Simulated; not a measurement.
# CdN2Be2, r2SCAN: a self-consistent calculation at fixed positions

Program: an electronic-structure code (development build), plane waves with its own PAW datasets. The cell is a known structure type with other elements put in, then strained and with its atoms displaced. It was generated, and needn't be a real material.

## Input

Lengths are in Å, energies in eV and positions fractional. Keys for the starting density, mixing and convergence are left out.

```yaml
crystal:
  lattice:
    - [1.511046, 2.666685, -0.006194]
    - [-1.553246, 2.691049, 0.003973]
    - [-0.017504, -0.002208, 5.358837]
  atoms:
    - { symbol: Cd, position: [0.999989, 0.040932, 0.005499] }
    - { symbol: "N", position: [0.306681, 0.326777, 0.271285] }
    - { symbol: "N", position: [0.671734, 0.667375, 0.714399] }
    - { symbol: Be, position: [0.318228, 0.311427, 0.617902] }
    - { symbol: Be, position: [0.679663, 0.677184, 0.407494] }
kpoints:
  mp_grid: { grid: [7, 7, 4], shift: [0.0, 0.5, 0.5] }
magnetization:
  spin_polarized: false
scf:
  occupations: { method: fermi_dirac }
  lower_state_search: "off"
hamiltonian:
  pseudopotentials: { kind: paw }
  xc: r2scan
basis:
  ecutwfc: 500
```

## Result

- Free energy: -9226.3752 eV per cell, -1845.2750 eV per atom (its zero depends on the PAW datasets)
- Energy extrapolated to zero smearing: -9226.3752 eV per cell
- Valence electrons: 34
- k-points at the start of the run: 98
- Spin: not polarised

Electrons near each atom are the smooth valence density's integral over a sphere (radii in Å: Cd 1.40, N 1.02, Be 1.31). The spheres may overlap, only waves up to 11 Å⁻¹ are summed, and the values aren't ionic charges.

| Atom | Electrons |
|---|---|
| Cd 1 | 19.03 |
| N 2 | 5.04 |
| N 3 | 5.11 |
| Be 4 | 3.08 |
| Be 5 | 3.26 |

Long-wave Fourier components of the smooth valence density, as its integral over the cell times exp(-iG·r), in electrons:

| h k l | d, Å | Re | Im |
|---|---|---|---|
| 0 0 1 | 5.359 | 13.6 | -0.53 |
| 0 0 2 | 2.679 | 6.66 | -1.43 |
| 1 1 0 | 2.679 | 7.65 | -3.54 |
| 0 1 0 | 2.678 | 8.64 | -3.20 |
| 1 0 0 | 2.642 | 9.42 | -0.15 |
| 0 1 1 | 2.401 | 6.96 | -3.57 |
| 1 1 -1 | 2.397 | 7.79 | -2.57 |
| 1 1 1 | 2.395 | 15.9 | -2.60 |
| 0 1 -1 | 2.390 | 16.2 | -2.66 |
| 1 0 -1 | 2.375 | 16.5 | 0.50 |
| 1 0 1 | 2.364 | 7.10 | -0.94 |
| 0 1 2 | 1.899 | 11.0 | -2.46 |
| 1 1 -2 | 1.895 | 11.6 | -1.68 |
| 1 1 2 | 1.893 | 9.29 | -2.60 |

This state isn't known to be the ground state.
